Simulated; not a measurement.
# La2B2Al3SnRu4, PBE: a self-consistent calculation at fixed positions

Program: an electronic-structure code (development build), plane waves with its own PAW datasets. The cell is a crystal's, with a point defect. It was generated, and needn't be a real material.

## Input

Lengths are in Å, energies in eV and positions fractional. Keys for the starting density, mixing and convergence are left out.

```yaml
crystal:
  lattice:
    - [4.081178, 0.01678, -5.500936]
    - [-0.092797, 4.134978, -0.081496]
    - [4.180789, -0.202373, 5.57502]
  atoms:
    - { symbol: La, position: [0.220423, 0.009998, 0.717174] }
    - { symbol: La, position: [0.76139, 0.933256, 0.227623] }
    - { symbol: B, position: [0.993673, 0.014278, 0.033907] }
    - { symbol: B, position: [0.537118, 0.943189, 0.510546] }
    - { symbol: Al, position: [0.140586, 0.539214, 0.35607] }
    - { symbol: Al, position: [0.618498, 0.527306, 0.929966] }
    - { symbol: Al, position: [0.364396, 0.489281, 0.092422] }
    - { symbol: Sn, position: [0.865186, 0.514161, 0.63051] }
    - { symbol: Ru, position: [0.97449, 0.458416, 0.010179] }
    - { symbol: Ru, position: [0.527459, 0.509517, 0.533355] }
    - { symbol: Ru, position: [0.250459, 0.054655, 0.241637] }
    - { symbol: Ru, position: [0.725469, 0.990455, 0.758619] }
kpoints:
  mp_grid: { grid: [3, 4, 3], shift: [0.0, 0.5, 0.5] }
magnetization:
  spin_polarized: false
scf:
  occupations: { method: fermi_dirac }
  lower_state_search: "off"
hamiltonian:
  pseudopotentials: { kind: paw }
  xc: pbe
basis:
  ecutwfc: 420
```

## Result

- Free energy: -43963.1408 eV per cell, -3663.5951 eV per atom (its zero depends on the PAW datasets)
- Energy extrapolated to zero smearing: -43963.0586 eV per cell
- Valence electrons: 115
- k-points at the start of the run: 18
- Spin: not polarised

Electrons near each atom are the smooth valence density's integral over a sphere (radii in Å: La 1.40, B 1.15, Al 1.40, Sn 1.40, Ru 1.40). The spheres may overlap, only waves up to 11 Å⁻¹ are summed, and the values aren't ionic charges.

| Atom | Electrons |
|---|---|
| La 1 | 8.30 |
| La 2 | 8.49 |
| B 3 | 3.56 |
| B 4 | 3.70 |
| Al 5 | 2.75 |
| Al 6 | 2.80 |
| Al 7 | 2.52 |
| Sn 8 | 13.04 |
| Ru 9 | 15.89 |
| Ru 10 | 15.93 |
| Ru 11 | 15.66 |
| Ru 12 | 15.90 |

Long-wave Fourier components of the smooth valence density, as its integral over the cell times exp(-iG·r), in electrons:

| h k l | d, Å | Re | Im |
|---|---|---|---|
| 0 0 1 | 6.671 | -4.68 | 8.55 |
| 1 0 0 | 6.565 | 6.49 | 12.8 |
| 1 0 -1 | 5.534 | 43.6 | -2.12 |
| 0 1 0 | 4.130 | 1.39 | -1.74 |
| 1 0 1 | 4.127 | 0.96 | -3.60 |
| 0 1 -1 | 3.608 | 9.24 | 2.09 |
| 1 -1 0 | 3.515 | 1.89 | -5.51 |
| 1 1 0 | 3.476 | -12.5 | -12.8 |
| 0 1 1 | 3.421 | 3.18 | -11.3 |
| 1 0 -2 | 3.389 | -4.59 | 7.03 |
| 1 1 -1 | 3.373 | -6.53 | 2.11 |
| 2 0 -1 | 3.348 | 0.00 | 0.94 |
| 0 0 2 | 3.335 | -6.72 | -18.2 |
| 2 0 0 | 3.283 | -7.82 | 2.87 |

This state isn't known to be the ground state.
